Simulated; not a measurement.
# Co5NiH2, LDA: a self-consistent calculation at fixed positions

Program: an electronic-structure code (development build), plane waves with its own PAW datasets. The cell is a crystal's, with a point defect. It was generated, and needn't be a real material.

## Input

Lengths are in Å, energies in eV and positions fractional. Keys for the starting density, mixing and convergence are left out.

```yaml
crystal:
  lattice:
    - [6.982672, 0.000731, 0.000737]
    - [0.000366, 3.494918, -0.002341]
    - [0.000368, -0.002341, 3.490348]
  atoms:
    - { symbol: Co, position: [0.008059, 0.528884, 0.533441] }
    - { symbol: Co, position: [0.501772, 0.481301, 0.518958] }
    - { symbol: Ni, position: [0.237088, 0.971154, 0.495758] }
    - { symbol: Co, position: [0.760884, 0.043385, 0.527736] }
    - { symbol: Co, position: [0.264188, 0.545252, 0.97821] }
    - { symbol: Co, position: [0.747892, 0.539179, 0.99966] }
    - { symbol: H, position: [0.004006, 0.983302, 0.02512] }
    - { symbol: H, position: [0.481844, 0.978179, 0.000284] }
kpoints:
  mp_grid: { grid: [3, 5, 5], shift: [0.0, 0.0, 0.5] }
magnetization:
  spin_polarized: false
scf:
  occupations: { method: fermi_dirac }
  lower_state_search: "off"
hamiltonian:
  pseudopotentials: { kind: paw }
  xc: lda
basis:
  ecutwfc: 420
```

## Result

- Free energy: -31111.2600 eV per cell, -3888.9075 eV per atom (its zero depends on the PAW datasets)
- Energy extrapolated to zero smearing: -31110.9514 eV per cell
- Valence electrons: 105
- k-points at the start of the run: 38
- Spin: not polarised

Electrons near each atom are the smooth valence density's integral over a sphere (radii in Å: Co 1.39, Ni 1.38, H 0.66). The spheres may overlap, only waves up to 11 Å⁻¹ are summed, and the values aren't ionic charges.

| Atom | Electrons |
|---|---|
| Co 1 | 16.82 |
| Co 2 | 16.73 |
| Ni 3 | 17.88 |
| Co 4 | 16.76 |
| Co 5 | 16.83 |
| Co 6 | 16.72 |
| H 7 | 0.42 |
| H 8 | 0.43 |

Long-wave Fourier components of the smooth valence density, as its integral over the cell times exp(-iG·r), in electrons:

| h k l | d, Å | Re | Im |
|---|---|---|---|
| 1 0 0 | 6.983 | 0.82 | -1.69 |
| 0 1 0 | 3.495 | -24.2 | 7.09 |
| 2 0 0 | 3.491 | -26.2 | -0.03 |
| 0 0 1 | 3.490 | -26.2 | 8.17 |
| 1 1 0 | 3.126 | 9.94 | 2.39 |
| 1 -1 0 | 3.125 | -3.24 | -4.42 |
| 1 0 1 | 3.122 | -3.85 | 2.80 |
| 1 0 -1 | 3.122 | -2.34 | 0.75 |
| 0 1 -1 | 2.471 | -21.2 | 9.73 |
| 2 1 0 | 2.470 | -21.8 | -4.86 |
| 2 -1 0 | 2.470 | -22.7 | 3.57 |
| 2 0 1 | 2.469 | -20.6 | 4.01 |
| 2 0 -1 | 2.468 | -19.9 | 3.17 |
| 0 1 1 | 2.468 | -21.5 | 2.37 |

This state isn't known to be the ground state.
